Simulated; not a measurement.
# CuFeN2, PBE: a self-consistent calculation at fixed positions

Program: an electronic-structure code (development build), plane waves with its own PAW datasets. The cell is a known structure type with other elements put in, at an estimated volume. It was generated, and needn't be a real material.

## Input

Lengths are in Å, energies in eV and positions fractional. Keys for the starting density, mixing and convergence are left out.

```yaml
crystal:
  lattice:
    - [0.76957074, -2.93029118, 0.0]
    - [0.0, 1.56619731, -2.59343564]
    - [5.19407549, 2.93029118, 0.0]
  atoms:
    - { symbol: Cu, position: [0.0, 0.0, 0.0], spin: 1, spin_axis: [1.0, 0.0, 0.0] }
    - { symbol: Fe, position: [0.5, 0.5, 0.5], spin: 4, spin_axis: [1.0, 0.0, 0.0] }
    - { symbol: "N", position: [0.11111, 0.88889, 0.33333] }
    - { symbol: "N", position: [0.88889, 0.11111, 0.66667] }
kpoints:
  mp_grid: { grid: [7, 7, 3], shift: [0.0, 0.0, 0.5] }
magnetization:
  noncollinear: true
  spin_orbit: false
  spin_spiral: { q: [-0.262, -0.085, 0.387] }
scf:
  occupations: { method: methfessel_paxton, width: 0.1862 }
hamiltonian:
  pseudopotentials: { kind: paw }
  xc: pbe
basis:
  ecutwfc: 420
```

## Result

- Free energy: -11871.7894 eV per cell, -2967.9473 eV per atom (its zero depends on the PAW datasets)
- Energy extrapolated to zero smearing: -11871.7913 eV per cell
- Valence electrons: 45
- k-points at the start of the run: 74
- Spin: spinor wavefunctions

Electrons near each atom are the smooth valence density's integral over a sphere (radii in Å: Cu 1.40, Fe 1.40, N 1.02). The spheres may overlap, only waves up to 11 Å⁻¹ are summed, and the values aren't ionic charges. The spin moments are the program's own, under a smooth weight round each atom that overlaps its neighbours', so an atom can show some of a neighbour's spin and they needn't add up to the total. Each is in the spiral's frame at its atom.

| Atom | Electrons | Spin moment (x, y, z), μB |
|---|---|---|
| Cu 1 | 18.74 | 0.00, 0.00, 0.00 |
| Fe 2 | 16.43 | 2.21, 0.00, 0.00 |
| N 3 | 4.82 | 0.16, 0.03, 0.00 |
| N 4 | 4.82 | 0.16, -0.03, 0.00 |

Long-wave Fourier components of the smooth valence density, as its integral over the cell times exp(-iG·r), in electrons:

| h k l | d, Å | Re | Im |
|---|---|---|---|
| 0 0 1 | 5.701 | -1.34 | 0.00 |
| 0 0 2 | 2.851 | 21.8 | 0.00 |
| 1 0 0 | 2.593 | 7.70 | 0.00 |
| 1 -1 -1 | 2.593 | 7.70 | 0.00 |
| 0 1 0 | 2.593 | 7.70 | 0.00 |
| 1 0 -1 | 2.508 | 24.3 | 0.00 |
| 1 -1 0 | 2.508 | 24.3 | 0.00 |
| 0 1 1 | 2.508 | 24.3 | 0.00 |
| 1 0 1 | 2.236 | 17.0 | 0.00 |
| 1 -1 -2 | 2.236 | 17.0 | 0.00 |
| 0 1 -1 | 2.236 | 17.0 | 0.00 |
| 0 1 2 | 2.082 | -0.99 | 0.00 |
| 1 0 -2 | 2.082 | -0.99 | 0.00 |
| 1 -1 1 | 2.082 | -1.00 | 0.00 |

This state isn't known to be the ground state.
